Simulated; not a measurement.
# Cu4O2Cl4, PBE: a self-consistent calculation at fixed positions

Program: an electronic-structure code (development build), plane waves with its own PAW datasets. The cell matches entry 2002180 of the Crystallography Open Database, at 1.004 times its volume per atom.

## Input

Lengths are in Å, energies in eV and positions fractional. Keys for the starting density, mixing and convergence are left out.

```yaml
crystal:
  lattice:
    - [0.0, 4.807161, 3.735399]
    - [0.0, -4.807161, 3.735399]
    - [4.855217, 0.0, -3.735399]
  atoms:
    - { symbol: Cu, position: [0.0, 0.0, 0.0] }
    - { symbol: Cu, position: [0.5, 0.0, 0.5] }
    - { symbol: Cu, position: [0.5, 0.0, 0.0] }
    - { symbol: Cu, position: [0.5, 0.5, 0.5] }
    - { symbol: O, position: [0.375, 0.125, 0.25] }
    - { symbol: O, position: [0.625, 0.875, 0.75] }
    - { symbol: Cl, position: [0.074, 0.824, 0.648] }
    - { symbol: Cl, position: [0.676, 0.426, 0.852] }
    - { symbol: Cl, position: [0.926, 0.176, 0.352] }
    - { symbol: Cl, position: [0.324, 0.574, 0.148] }
kpoints:
  mp_grid: { grid: [4, 4, 4], shift: [0.0, 0.0, 0.5] }
magnetization:
  spin_polarized: false
scf:
  occupations: { method: fermi_dirac, width: 0.1063 }
  lower_state_search: "off"
hamiltonian:
  pseudopotentials: { kind: paw }
  xc: pbe
basis:
  ecutwfc: 420
```

## Result

- Free energy: -31953.7195 eV per cell, -3195.3720 eV per atom (its zero depends on the PAW datasets)
- Energy extrapolated to zero smearing: -31953.5714 eV per cell
- Valence electrons: 116
- k-points at the start of the run: 15
- Spin: not polarised

Electrons near each atom are the smooth valence density's integral over a sphere (radii in Å: Cu 1.40, O 0.95, Cl 1.28). The spheres may overlap, only waves up to 11 Å⁻¹ are summed, and the values aren't ionic charges.

| Atom | Electrons |
|---|---|
| Cu 1 | 18.78 |
| Cu 2 | 18.78 |
| Cu 3 | 18.78 |
| Cu 4 | 18.78 |
| O 5 | 5.64 |
| O 6 | 5.64 |
| Cl 7 | 6.22 |
| Cl 8 | 6.22 |
| Cl 9 | 6.22 |
| Cl 10 | 6.22 |

Long-wave Fourier components of the smooth valence density, as the integral over the cell of the density times exp(-iG·r), in electrons:

| h k l | d, Å | Re | Im |
|---|---|---|---|
| 0 1 0 | 5.042 | 36.6 | 0.00 |
| 0 1 -1 | 5.042 | 36.6 | 0.00 |
| 1 0 0 | 5.042 | -36.6 | 0.00 |
| 1 0 -1 | 5.042 | 36.6 | 0.00 |
| 1 -1 1 | 3.416 | 3.71 | 0.00 |
| 1 -1 -1 | 3.416 | -3.71 | 0.00 |
| 1 1 0 | 2.961 | 2.24 | 0.00 |
| 1 1 -2 | 2.961 | -2.24 | 0.00 |
| 0 2 -1 | 2.950 | 22.3 | 0.00 |
| 2 0 -1 | 2.950 | -22.3 | 0.00 |
| 0 1 1 | 2.838 | 14.8 | 0.00 |
| 0 1 -2 | 2.838 | 14.8 | 0.00 |
| 1 0 1 | 2.838 | 14.8 | 0.00 |
| 1 0 -2 | 2.838 | -14.8 | 0.00 |

This state isn't known to be the ground state.
